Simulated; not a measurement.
# Rb2Br6Mn2, r2SCAN: a self-consistent calculation at fixed positions

Program: an electronic-structure code (development build), plane waves with its own PAW datasets. The cell is strained, with displaced atoms. It was generated, and needn't be a real material.

## Input

Lengths are in Å, energies in eV and positions fractional. Keys for the starting density, mixing and convergence are left out.

```yaml
crystal:
  lattice:
    - [3.589795, 6.31858, -0.047632]
    - [-3.910312, 6.50363, -0.130406]
    - [0.07258, -0.090131, 6.208756]
  atoms:
    - { symbol: Rb, position: [0.326744, 0.342817, 0.757085] }
    - { symbol: Rb, position: [0.665686, 0.665912, 0.239923] }
    - { symbol: Br, position: [0.155548, 0.152548, 0.258089] }
    - { symbol: Br, position: [0.829821, 0.328327, 0.771479] }
    - { symbol: Br, position: [0.689027, 0.157386, 0.249629] }
    - { symbol: Br, position: [0.827452, 0.85668, 0.748295] }
    - { symbol: Br, position: [0.147199, 0.693682, 0.249967] }
    - { symbol: Br, position: [0.322278, 0.837794, 0.774685] }
    - { symbol: Mn, position: [0.027662, 0.984453, 0.993316] }
    - { symbol: Mn, position: [0.982282, 0.01652, 0.511306] }
kpoints:
  mp_grid: { grid: [3, 3, 3], shift: [0.5, 0.0, 0.0] }
magnetization:
  spin_polarized: false
scf:
  occupations: { method: cold, width: 0.047 }
  lower_state_search: "off"
hamiltonian:
  pseudopotentials: { kind: paw }
  xc: r2scan
basis:
  ecutwfc: 500
```

## Result

- Free energy: -31130.1499 eV per cell, -3113.0150 eV per atom (its zero depends on the PAW datasets)
- Energy extrapolated to zero smearing: -31130.1503 eV per cell
- Valence electrons: 90
- k-points at the start of the run: 14
- Spin: not polarised

Electrons near each atom are the smooth valence density's integral over a sphere (radii in Å: Rb 1.40, Br 1.40, Mn 1.40). The spheres may overlap, only waves up to 11 Å⁻¹ are summed, and the values aren't ionic charges.

| Atom | Electrons |
|---|---|
| Rb 1 | 7.43 |
| Rb 2 | 7.43 |
| Br 3 | 6.16 |
| Br 4 | 6.12 |
| Br 5 | 6.15 |
| Br 6 | 6.15 |
| Br 7 | 6.14 |
| Br 8 | 6.21 |
| Mn 9 | 14.41 |
| Mn 10 | 14.25 |

Long-wave Fourier components of the smooth valence density, as its integral over the cell times exp(-iG·r), in electrons:

| h k l | d, Å | Re | Im |
|---|---|---|---|
| 0 1 0 | 6.610 | 28.0 | 0.34 |
| 1 1 0 | 6.403 | 28.4 | -1.11 |
| 1 0 0 | 6.332 | 27.4 | -0.04 |
| 0 0 1 | 6.206 | 2.12 | 1.41 |
| 0 1 -1 | 4.601 | -3.73 | 2.25 |
| 1 1 -1 | 4.519 | 3.98 | -3.17 |
| 0 1 1 | 4.451 | 2.89 | 3.45 |
| 1 0 1 | 4.443 | 2.48 | -3.01 |
| 1 0 -1 | 4.422 | -3.64 | -3.74 |
| 1 1 1 | 4.396 | -2.90 | -1.06 |
| 1 2 0 | 3.790 | 25.9 | -0.67 |
| 1 -1 0 | 3.746 | 25.0 | -0.20 |
| 2 1 0 | 3.633 | 25.0 | -0.89 |
| 0 2 0 | 3.305 | 8.10 | 0.76 |

This state isn't known to be the ground state.
